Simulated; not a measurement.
# Ru4Se8, PBE: a self-consistent calculation at fixed positions

Program: an electronic-structure code (development build), plane waves with its own PAW datasets. The cell is disordered. It was generated, and needn't be a real material.

## Input

Lengths are in Å, energies in eV and positions fractional. Keys for the starting density, mixing and convergence are left out.

```yaml
crystal:
  lattice:
    - [5.943597, -0.400678, 0.754437]
    - [0.329304, 5.463718, -0.059709]
    - [-0.012401, -0.629265, 6.897784]
  atoms:
    - { symbol: Ru, position: [0.933048, 0.498187, 0.289848] }
    - { symbol: Ru, position: [0.650563, 0.498643, 0.662259] }
    - { symbol: Ru, position: [0.473771, 0.997437, 0.70276] }
    - { symbol: Ru, position: [0.675541, 0.18369, 0.039482] }
    - { symbol: Se, position: [0.195089, 0.600216, 0.716036] }
    - { symbol: Se, position: [0.433576, 0.689038, 0.378014] }
    - { symbol: Se, position: [0.396439, 0.56503, 0.017924] }
    - { symbol: Se, position: [0.392634, 0.228946, 0.387636] }
    - { symbol: Se, position: [0.761362, 0.989319, 0.366322] }
    - { symbol: Se, position: [0.01568, 0.190972, 0.604225] }
    - { symbol: Se, position: [0.160518, 0.915906, 0.20371] }
    - { symbol: Se, position: [0.127361, 0.213738, 0.94948] }
kpoints:
  mp_grid: { grid: [3, 4, 3], shift: [0.0, 0.5, 0.0] }
magnetization:
  spin_polarized: false
scf:
  occupations: { method: fermi_dirac }
  lower_state_search: "off"
hamiltonian:
  pseudopotentials: { kind: paw }
  xc: pbe
basis:
  ecutwfc: 420
```

## Result

- Free energy: -67254.7732 eV per cell, -5604.5644 eV per atom (its zero depends on the PAW datasets)
- Energy extrapolated to zero smearing: -67254.5368 eV per cell
- Valence electrons: 192
- k-points at the start of the run: 18
- Spin: not polarised

Electrons near each atom are the smooth valence density's integral over a sphere (radii in Å: Ru 1.40, Se 1.40). The spheres may overlap, only waves up to 11 Å⁻¹ are summed, and the values aren't ionic charges.

| Atom | Electrons |
|---|---|
| Ru 1 | 14.79 |
| Ru 2 | 14.84 |
| Ru 3 | 14.93 |
| Ru 4 | 14.82 |
| Se 5 | 15.06 |
| Se 6 | 15.22 |
| Se 7 | 15.13 |
| Se 8 | 15.19 |
| Se 9 | 15.17 |
| Se 10 | 15.10 |
| Se 11 | 15.23 |
| Se 12 | 15.11 |

Long-wave Fourier components of the smooth valence density, as its integral over the cell times exp(-iG·r), in electrons:

| h k l | d, Å | Re | Im |
|---|---|---|---|
| 0 0 1 | 6.833 | -14.8 | -9.81 |
| 1 0 0 | 5.954 | -13.4 | -19.0 |
| 0 1 0 | 5.446 | -1.39 | -18.1 |
| 1 0 1 | 4.807 | 10.2 | -14.6 |
| 0 1 -1 | 4.486 | -11.4 | 3.68 |
| 1 0 -1 | 4.226 | -2.02 | -6.28 |
| 0 1 1 | 4.062 | 5.09 | -18.1 |
| 1 1 0 | 4.028 | 15.6 | -8.42 |
| 1 -1 0 | 4.009 | -7.22 | 20.5 |
| 1 -1 1 | 3.731 | -10.6 | -1.62 |
| 1 1 1 | 3.489 | 23.6 | -0.66 |
| 1 1 -1 | 3.451 | 4.96 | 10.0 |
| 0 0 2 | 3.416 | -9.27 | 0.98 |
| 1 -1 -1 | 3.237 | 9.29 | 1.50 |

This state isn't known to be the ground state.
